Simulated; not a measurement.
# BaNbO3, PBE: a self-consistent calculation at fixed positions

Program: an electronic-structure code (development build), plane waves with its own PAW datasets. The cell matches entry 2002122 of the Crystallography Open Database, at 0.976 times its volume per atom.

## Input

Lengths are in Å, energies in eV and positions fractional. Keys for the starting density, mixing and convergence are left out.

```yaml
crystal:
  lattice:
    - [4.006927, 0.0, 0.0]
    - [0.0, 4.006927, 0.0]
    - [0.0, 0.0, 4.006927]
  atoms:
    - { symbol: Ba, position: [0.5, 0.5, 0.5] }
    - { symbol: Nb, position: [0.0, 0.0, 0.0] }
    - { symbol: O, position: [0.0, 0.0, 0.5] }
    - { symbol: O, position: [0.5, 0.0, 0.0] }
    - { symbol: O, position: [0.0, 0.5, 0.0] }
kpoints:
  mp_grid: { grid: [5, 5, 5], shift: [0.0, 0.0, 0.0] }
magnetization:
  spin_polarized: false
scf:
  occupations: { method: fermi_dirac }
  lower_state_search: "off"
hamiltonian:
  pseudopotentials: { kind: paw }
  xc: pbe
basis:
  ecutwfc: 420
```

## Result

- Free energy: -12210.6210 eV per cell, -2442.1242 eV per atom (its zero depends on the PAW datasets)
- Energy extrapolated to zero smearing: -12210.5924 eV per cell
- Valence electrons: 41
- k-points at the start of the run: 10
- Spin: not polarised

Electrons near each atom are the smooth valence density's integral over a sphere (radii in Å: Ba 1.40, Nb 1.40, O 0.95). The spheres may overlap, only waves up to 11 Å⁻¹ are summed, and the values aren't ionic charges.

| Atom | Electrons |
|---|---|
| Ba 1 | 7.47 |
| Nb 2 | 12.18 |
| O 3 | 5.79 |
| O 4 | 5.79 |
| O 5 | 5.79 |

Long-wave Fourier components of the smooth valence density, as its integral over the cell times exp(-iG·r), in electrons:

| h k l | d, Å | Re | Im |
|---|---|---|---|
| 0 0 1 | 4.007 | 8.56 | 0.00 |
| 0 1 0 | 4.007 | 8.56 | 0.00 |
| 1 0 0 | 4.007 | 8.56 | 0.00 |
| 0 1 1 | 2.833 | 5.04 | 0.00 |
| 0 1 -1 | 2.833 | 5.04 | 0.00 |
| 1 0 1 | 2.833 | 5.04 | 0.00 |
| 1 0 -1 | 2.833 | 5.04 | 0.00 |
| 1 1 0 | 2.833 | 5.04 | 0.00 |
| 1 -1 0 | 2.833 | 5.04 | 0.00 |
| 1 1 1 | 2.313 | -7.92 | 0.00 |
| 1 1 -1 | 2.313 | -7.92 | 0.00 |
| 1 -1 1 | 2.313 | -7.92 | 0.00 |
| 1 -1 -1 | 2.313 | -7.92 | 0.00 |
| 0 0 2 | 2.003 | 13.8 | 0.00 |

This state isn't known to be the ground state.
